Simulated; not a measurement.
# Bi2Cd4Br2Sr2, PBE: a self-consistent calculation at fixed positions

Program: an electronic-structure code (development build), plane waves with its own PAW datasets. The cell is a known structure type with other elements put in, at an estimated volume. It was generated, and needn't be a real material.

## Input

Lengths are in Å, energies in eV and positions fractional. Keys for the starting density, mixing and convergence are left out.

```yaml
crystal:
  lattice:
    - [6.234469, 0.0, 0.0]
    - [3.117234, -6.931355, 0.0]
    - [0.0, 0.0, -6.103026]
  atoms:
    - { symbol: Bi, position: [0.0796, 0.8408, 0.75] }
    - { symbol: Bi, position: [0.9204, 0.1592, 0.25] }
    - { symbol: Cd, position: [0.247, 0.0, 0.0] }
    - { symbol: Cd, position: [0.753, 0.0, 0.5] }
    - { symbol: Cd, position: [0.753, 0.0, 0.0] }
    - { symbol: Cd, position: [0.247, 0.0, 0.5] }
    - { symbol: Br, position: [0.7456, 0.5088, 0.75] }
    - { symbol: Br, position: [0.2544, 0.4912, 0.25] }
    - { symbol: Sr, position: [0.3943, 0.2114, 0.75] }
    - { symbol: Sr, position: [0.6057, 0.7886, 0.25] }
kpoints:
  mp_grid: { grid: [3, 3, 3], shift: [0.0, 0.5, 0.5] }
magnetization:
  spin_polarized: false
scf:
  occupations: { method: fermi_dirac }
  lower_state_search: "off"
hamiltonian:
  pseudopotentials: { kind: paw }
  xc: pbe
basis:
  ecutwfc: 420
```

## Result

- Free energy: -70454.1830 eV per cell, -7045.4183 eV per atom (its zero depends on the PAW datasets)
- Energy extrapolated to zero smearing: -70454.1237 eV per cell
- Valence electrons: 144
- k-points at the start of the run: 8
- Spin: not polarised

Electrons near each atom are the smooth valence density's integral over a sphere (radii in Å: Bi 1.40, Cd 1.40, Br 1.40, Sr 1.40). The spheres may overlap, only waves up to 11 Å⁻¹ are summed, and the values aren't ionic charges.

| Atom | Electrons |
|---|---|
| Bi 1 | 13.48 |
| Bi 2 | 13.48 |
| Cd 3 | 19.40 |
| Cd 4 | 19.40 |
| Cd 5 | 19.40 |
| Cd 6 | 19.40 |
| Br 7 | 6.02 |
| Br 8 | 6.02 |
| Sr 9 | 8.34 |
| Sr 10 | 8.34 |

Long-wave Fourier components of the smooth valence density, as its integral over the cell times exp(-iG·r), in electrons:

| h k l | d, Å | Re | Im |
|---|---|---|---|
| 0 1 0 | 6.931 | 79.4 | 0.00 |
| 1 0 0 | 5.686 | 10.4 | 0.00 |
| 1 1 0 | 5.686 | 10.4 | 0.00 |
| 0 1 1 | 4.580 | -6.31 | 0.00 |
| 0 1 -1 | 4.580 | 6.31 | 0.00 |
| 1 0 1 | 4.160 | 8.68 | 0.00 |
| 1 0 -1 | 4.160 | -8.68 | 0.00 |
| 1 1 1 | 4.160 | -8.68 | 0.00 |
| 1 1 -1 | 4.160 | 8.68 | 0.00 |
| 1 2 0 | 3.712 | 7.47 | 0.00 |
| 1 -1 0 | 3.712 | 7.47 | 0.00 |
| 0 2 0 | 3.466 | 49.2 | 0.00 |
| 1 2 1 | 3.172 | -32.1 | 0.00 |
| 1 2 -1 | 3.172 | 32.1 | 0.00 |

This state isn't known to be the ground state.
